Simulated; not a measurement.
# Bi2Rb6, PBEsol: a self-consistent calculation at fixed positions

Program: an electronic-structure code (development build), plane waves with its own PAW datasets. The cell is a known structure type with other elements put in, at an estimated volume. It was generated, and needn't be a real material.

## Input

Lengths are in Å, energies in eV and positions fractional. Keys for the starting density, mixing and convergence are left out.

```yaml
crystal:
  lattice:
    - [6.416249, 0.0, 0.0]
    - [-3.208124, 5.556639, 0.0]
    - [0.0, 0.0, 11.37094]
  atoms:
    - { symbol: Bi, position: [0.3333, 0.6667, 0.25] }
    - { symbol: Bi, position: [0.6666, 0.3333, 0.75] }
    - { symbol: Rb, position: [0.0, 0.0, 0.25] }
    - { symbol: Rb, position: [0.0, 0.0, 0.75] }
    - { symbol: Rb, position: [0.3333, 0.6667, 0.583] }
    - { symbol: Rb, position: [0.6666, 0.3333, 0.083] }
    - { symbol: Rb, position: [0.3333, 0.6667, 0.917] }
    - { symbol: Rb, position: [0.6667, 0.3334, 0.417] }
kpoints:
  mp_grid: { grid: [3, 3, 2], shift: [0.0, 0.0, 0.5] }
magnetization:
  spin_polarized: false
scf:
  occupations: { method: fermi_dirac }
  lower_state_search: "off"
hamiltonian:
  pseudopotentials: { kind: paw }
  xc: pbesol
basis:
  ecutwfc: 420
```

## Result

- Free energy: -43788.7338 eV per cell, -5473.5917 eV per atom (its zero depends on the PAW datasets)
- Energy extrapolated to zero smearing: -43788.7104 eV per cell
- Valence electrons: 84
- k-points at the start of the run: 9
- Spin: not polarised

Electrons near each atom are the smooth valence density's integral over a sphere (radii in Å: Bi 1.40, Rb 1.40). The spheres may overlap, only waves up to 11 Å⁻¹ are summed, and the values aren't ionic charges.

| Atom | Electrons |
|---|---|
| Bi 1 | 12.87 |
| Bi 2 | 12.87 |
| Rb 3 | 7.46 |
| Rb 4 | 7.46 |
| Rb 5 | 7.45 |
| Rb 6 | 7.45 |
| Rb 7 | 7.45 |
| Rb 8 | 7.45 |

Long-wave Fourier components of the smooth valence density, as its integral over the cell times exp(-iG·r), in electrons:

| h k l | d, Å | Re | Im |
|---|---|---|---|
| 0 0 2 | 5.686 | -25.3 | 0.00 |
| 0 1 0 | 5.557 | -12.6 | 0.00 |
| 1 0 0 | 5.557 | -12.6 | -0.01 |
| 1 -1 0 | 5.557 | -12.6 | -0.01 |
| 0 1 1 | 4.992 | 9.46 | 0.00 |
| 0 1 -1 | 4.992 | -9.45 | 0.00 |
| 1 0 1 | 4.992 | -9.45 | -0.01 |
| 1 0 -1 | 4.992 | 9.45 | 0.00 |
| 1 -1 1 | 4.992 | 9.45 | 0.00 |
| 1 -1 -1 | 4.992 | -9.45 | 0.00 |
| 0 1 2 | 3.974 | -6.51 | 0.00 |
| 0 1 -2 | 3.974 | -6.50 | 0.00 |
| 1 0 2 | 3.974 | -6.50 | 0.00 |
| 1 0 -2 | 3.974 | -6.50 | 0.00 |

This state isn't known to be the ground state.
